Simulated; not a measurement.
# Y2O8In2, r2SCAN: a self-consistent calculation at fixed positions

Program: an electronic-structure code (development build), plane waves with its own PAW datasets. The cell is a known structure type with other elements put in, at an estimated volume, with no exact symmetry. It was generated, and needn't be a real material.

## Input

Lengths are in Å, energies in eV and positions fractional. Keys for the starting density, mixing and convergence are left out.

```yaml
crystal:
  lattice:
    - [5.27413189, 0.0167465, 0.00576316]
    - [0.01722959, 5.57597609, 0.06930164]
    - [-0.56603823, 0.06275296, 5.2088986]
  atoms:
    - { symbol: "Y", position: [0.249458, 0.778436, 0.043849] }
    - { symbol: "Y", position: [0.753192, 0.237988, 0.015923] }
    - { symbol: O, position: [0.508601, 0.428059, 0.265475] }
    - { symbol: O, position: [0.004821, 0.427825, 0.727165] }
    - { symbol: O, position: [0.52461, 0.574636, 0.708987] }
    - { symbol: O, position: [0.979717, 0.587391, 0.2557] }
    - { symbol: In, position: [0.239084, 0.27603, 0.474709] }
    - { symbol: In, position: [0.769351, 0.727933, 0.514534] }
    - { symbol: O, position: [0.077384, 0.076212, 0.2398] }
    - { symbol: O, position: [0.437655, 0.074745, 0.74368] }
    - { symbol: O, position: [0.867438, 0.92689, 0.789738] }
    - { symbol: O, position: [0.588751, 0.936784, 0.225924] }
kpoints:
  mp_grid: { grid: [4, 3, 4], shift: [0.0, 0.5, 0.0] }
magnetization:
  spin_polarized: false
scf:
  occupations: { method: cold, width: 0.0595 }
  lower_state_search: "off"
hamiltonian:
  pseudopotentials: { kind: paw }
  xc: r2scan
basis:
  ecutwfc: 500
```

## Result

- Free energy: -23491.3187 eV per cell, -1957.6099 eV per atom (its zero depends on the PAW datasets)
- Energy extrapolated to zero smearing: -23491.3184 eV per cell
- Valence electrons: 96
- k-points at the start of the run: 26
- Spin: not polarised

Electrons near each atom are the smooth valence density's integral over a sphere (radii in Å: Y 1.40, O 0.95, In 1.40). The spheres may overlap, only waves up to 11 Å⁻¹ are summed, and the values aren't ionic charges.

| Atom | Electrons |
|---|---|
| Y 1 | 8.97 |
| Y 2 | 9.10 |
| O 3 | 5.63 |
| O 4 | 5.58 |
| O 5 | 5.58 |
| O 6 | 5.69 |
| In 7 | 12.15 |
| In 8 | 12.27 |
| O 9 | 5.85 |
| O 10 | 5.59 |
| O 11 | 5.68 |
| O 12 | 5.70 |

Long-wave Fourier components of the smooth valence density, as its integral over the cell times exp(-iG·r), in electrons:

| h k l | d, Å | Re | Im |
|---|---|---|---|
| 0 1 0 | 5.575 | -0.71 | -0.04 |
| 1 0 0 | 5.244 | 1.05 | 4.04 |
| 0 0 1 | 5.208 | -5.23 | -4.16 |
| 1 0 -1 | 3.911 | 4.55 | 2.73 |
| 0 1 1 | 3.854 | 7.76 | -0.29 |
| 1 1 0 | 3.837 | -10.9 | 0.81 |
| 1 -1 0 | 3.803 | 8.57 | -0.41 |
| 0 1 -1 | 3.760 | 9.47 | 0.76 |
| 1 0 1 | 3.512 | -4.20 | -0.21 |
| 1 -1 -1 | 3.220 | -23.0 | 0.10 |
| 1 1 -1 | 3.183 | 25.5 | 4.02 |
| 1 1 1 | 3.002 | 24.7 | -2.95 |
| 1 -1 1 | 2.942 | -26.6 | 0.90 |
| 0 2 0 | 2.787 | -2.45 | 0.23 |

This state isn't known to be the ground state.
